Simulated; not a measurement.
# Ni4Ta2, PBEsol: a self-consistent calculation at fixed positions

Program: an electronic-structure code (development build), plane waves with its own PAW datasets. The cell is a known structure type with other elements put in, then strained and with its atoms displaced. It was generated, and needn't be a real material.

## Input

Lengths are in Å, energies in eV and positions fractional. Keys for the starting density, mixing and convergence are left out.

```yaml
crystal:
  lattice:
    - [-0.007376, 3.319983, 3.321532]
    - [3.32527, 4.9e-05, 3.314107]
    - [3.338871, 3.326158, -0.013552]
  atoms:
    - { symbol: Ni, position: [0.610432, 0.650196, 0.648556] }
    - { symbol: Ni, position: [0.090669, 0.63688, 0.643715] }
    - { symbol: Ni, position: [0.578846, 0.636306, 0.181747] }
    - { symbol: Ni, position: [0.642095, 0.076779, 0.632574] }
    - { symbol: Ta, position: [0.983103, 0.045194, 0.964477] }
    - { symbol: Ta, position: [0.193474, 0.21373, 0.296475] }
kpoints:
  mp_grid: { grid: [5, 5, 5], shift: [0.0, 0.5, 0.0] }
magnetization:
  spin_polarized: false
scf:
  occupations: { method: cold, width: 0.0923 }
  lower_state_search: "off"
hamiltonian:
  pseudopotentials: { kind: paw }
  xc: pbesol
basis:
  ecutwfc: 420
```

## Result

- Free energy: -42832.7877 eV per cell, -7138.7980 eV per atom (its zero depends on the PAW datasets)
- Energy extrapolated to zero smearing: -42832.7865 eV per cell
- Valence electrons: 98
- k-points at the start of the run: 63
- Spin: not polarised

Electrons near each atom are the smooth valence density's integral over a sphere (radii in Å: Ni 1.38, Ta 1.40). The spheres may overlap, only waves up to 11 Å⁻¹ are summed, and the values aren't ionic charges.

| Atom | Electrons |
|---|---|
| Ni 1 | 18.50 |
| Ni 2 | 18.53 |
| Ni 3 | 18.25 |
| Ni 4 | 18.68 |
| Ta 5 | 11.42 |
| Ta 6 | 11.47 |

Long-wave Fourier components of the smooth valence density, as the integral over the cell of the density times exp(-iG·r), in electrons:

| h k l | d, Å | Re | Im |
|---|---|---|---|
| 0 0 1 | 3.855 | -16.4 | 15.2 |
| 1 0 0 | 3.846 | -10.3 | 13.4 |
| 1 1 1 | 3.834 | -12.7 | -15.5 |
| 0 1 0 | 3.834 | -5.19 | 17.4 |
| 0 1 1 | 3.336 | -4.72 | -0.79 |
| 1 1 0 | 3.325 | -1.51 | -5.48 |
| 1 0 1 | 3.323 | -3.85 | 2.04 |
| 1 0 -1 | 2.362 | 11.0 | -6.67 |
| 1 1 2 | 2.356 | 11.0 | 11.1 |
| 0 1 -1 | 2.352 | 9.18 | -6.93 |
| 1 -1 0 | 2.352 | 9.29 | 10.8 |
| 2 1 1 | 2.348 | 8.51 | 4.40 |
| 1 2 1 | 2.347 | 10.2 | -2.68 |
| 0 1 2 | 2.015 | 28.6 | 3.18 |

This state isn't known to be the ground state. Spin polarisation was switched off, and a magnetic state may lie much lower.
